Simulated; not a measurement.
# NiF3, PBE +U: a self-consistent calculation at fixed positions

Program: an electronic-structure code (development build), plane waves with its own PAW datasets. The cell is a known structure type with other elements put in, at an estimated volume. It was generated, and needn't be a real material.

## Input

Lengths are in Å, energies in eV and positions fractional. Keys for the starting density, mixing and convergence are left out.

```yaml
crystal:
  lattice:
    - [3.70663611, 0.0, 0.0]
    - [0.0, 3.70663611, 0.0]
    - [0.0, 0.0, 3.70663611]
  atoms:
    - { symbol: Ni, position: [0.0, 0.0, 0.0], spin: 3.0 }
    - { symbol: F, position: [0.5, 0.0, 0.0] }
    - { symbol: F, position: [0.0, 0.5, 0.0] }
    - { symbol: F, position: [0.0, 0.0, 0.5] }
kpoints:
  mp_grid: { grid: [5, 5, 5], shift: [0.5, 0.5, 0.5] }
magnetization:
  spin_polarized: true
scf:
  occupations: { method: fermi_dirac, width: 0.0948 }
hamiltonian:
  pseudopotentials: { kind: paw }
  xc: pbe
  hubbard:
    projectors: all-electron-ortho-atomic
    sites: [{ species: Ni, l: d, u_eff: 6.62 }]
basis:
  ecutwfc: 420
```

## Result

- Free energy: -8260.2125 eV per cell, -2065.0531 eV per atom (its zero depends on the PAW datasets)
- Energy extrapolated to zero smearing: -8260.1968 eV per cell
- Valence electrons: 39
- k-points at the start of the run: 10
- Spin: collinear
- Total spin moment of the cell: about 1.0 μB

Electrons near each atom are the smooth valence density's integral over a sphere (radii in Å: Ni 1.38, F 0.96). The spheres may overlap, only waves up to 11 Å⁻¹ are summed, and the values aren't ionic charges. The spin moments are the program's own, from other spheres that don't overlap.

| Atom | Electrons | Spin moment, μB |
|---|---|---|
| Ni 1 | 18.72 | 1.31 |
| F 2 | 6.72 | -0.12 |
| F 3 | 6.72 | -0.12 |
| F 4 | 6.72 | -0.12 |

Eigenvalues of the Hubbard occupation matrices (spin up; spin down):

- Ni 1 3d: 0.84 0.84 1.00 1.00 1.00; 0.15 0.15 1.00 1.00 1.00

Long-wave Fourier components of the smooth valence density, as the integral over the cell of the density times exp(-iG·r), in electrons:

| h k l | d, Å | Re | Im |
|---|---|---|---|
| 0 0 1 | 3.707 | 20.3 | 0.00 |
| 0 1 0 | 3.707 | 20.3 | 0.00 |
| 1 0 0 | 3.707 | 20.3 | 0.00 |
| 0 1 1 | 2.621 | 7.37 | 0.00 |
| 0 1 -1 | 2.621 | 7.37 | 0.00 |
| 1 0 1 | 2.621 | 7.37 | 0.00 |
| 1 0 -1 | 2.621 | 7.37 | 0.00 |
| 1 1 0 | 2.621 | 7.37 | 0.00 |
| 1 -1 0 | 2.621 | 7.37 | 0.00 |
| 1 1 1 | 2.140 | -1.77 | 0.00 |
| 1 1 -1 | 2.140 | -1.77 | 0.00 |
| 1 -1 1 | 2.140 | -1.77 | 0.00 |
| 1 -1 -1 | 2.140 | -1.77 | 0.00 |
| 0 0 2 | 1.853 | 20.7 | 0.00 |

This state isn't known to be the ground state.
